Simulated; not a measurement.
# Si4Eu2Pd4, PBE: a self-consistent calculation at fixed positions

Program: an electronic-structure code (development build), plane waves with its own PAW datasets. The cell is a slab in vacuum. It was generated, and needn't be a real material.

## Input

Lengths are in Å, energies in eV and positions fractional. Keys for the starting density, mixing and convergence are left out.

```yaml
crystal:
  lattice:
    - [8.546028, 0.0, 0.0]
    - [-1.08106, 4.017158, 0.0]
    - [0.0, 0.0, 17.804027]
  atoms:
    - { symbol: Si, position: [0.085412, 0.551608, 0.05544] }
    - { symbol: Si, position: [0.679552, 0.362443, 0.212468] }
    - { symbol: Si, position: [0.471883, 0.196128, 0.09969] }
    - { symbol: Si, position: [0.073188, 0.030864, 0.240934] }
    - { symbol: Eu, position: [0.768677, 0.893061, 0.087661] }
    - { symbol: Eu, position: [0.368272, 0.675025, 0.219977] }
    - { symbol: Pd, position: [0.382456, 0.685573, 0.043853] }
    - { symbol: Pd, position: [0.938945, 0.456052, 0.195801] }
    - { symbol: Pd, position: [0.197781, 0.126283, 0.12092] }
    - { symbol: Pd, position: [0.757122, 0.826705, 0.272718] }
kpoints:
  mp_grid: { grid: [2, 5, 1], shift: [0.0, 0.0, 0.0] }
magnetization:
  spin_polarized: false
scf:
  occupations: { method: fermi_dirac, width: 0.1211 }
  lower_state_search: "off"
hamiltonian:
  pseudopotentials: { kind: paw }
  xc: pbe
basis:
  ecutwfc: 420
```

## Result

- Free energy: -47957.1363 eV per cell, -4795.7136 eV per atom (its zero depends on the PAW datasets)
- Energy extrapolated to zero smearing: -47955.9456 eV per cell
- Valence electrons: 122
- k-points at the start of the run: 6
- Spin: not polarised

Electrons near each atom are the smooth valence density's integral over a sphere (radii in Å: Si 1.40, Eu 1.40, Pd 1.40). The spheres may overlap, only waves up to 11 Å⁻¹ are summed, and the values aren't ionic charges.

| Atom | Electrons |
|---|---|
| Si 1 | 3.14 |
| Si 2 | 3.90 |
| Si 3 | 3.62 |
| Si 4 | 3.33 |
| Eu 5 | 14.69 |
| Eu 6 | 14.72 |
| Pd 7 | 17.39 |
| Pd 8 | 17.55 |
| Pd 9 | 17.56 |
| Pd 10 | 17.36 |

Long-wave Fourier components of the smooth valence density, as its integral over the cell times exp(-iG·r), in electrons:

| h k l | d, Å | Re | Im |
|---|---|---|---|
| 0 0 1 | 17.804 | 58.5 | -87.6 |
| 0 0 2 | 8.902 | -24.5 | -59.2 |
| 1 0 0 | 8.252 | 1.96 | -1.01 |
| 1 0 1 | 7.487 | 2.47 | -20.6 |
| 1 0 -1 | 7.487 | -9.49 | -6.17 |
| 1 0 2 | 6.052 | -26.0 | -20.9 |
| 1 0 -2 | 6.052 | 0.33 | -11.8 |
| 0 0 3 | 5.935 | -17.4 | -3.43 |
| 1 0 3 | 4.818 | -31.3 | 11.4 |
| 1 0 -3 | 4.818 | 0.40 | 0.87 |
| 0 0 4 | 4.451 | 11.0 | -10.7 |
| 2 0 0 | 4.126 | -23.6 | 26.9 |
| 1 -1 0 | 4.050 | 9.88 | 27.1 |
| 2 0 1 | 4.020 | 8.81 | 30.6 |

This state isn't known to be the ground state.
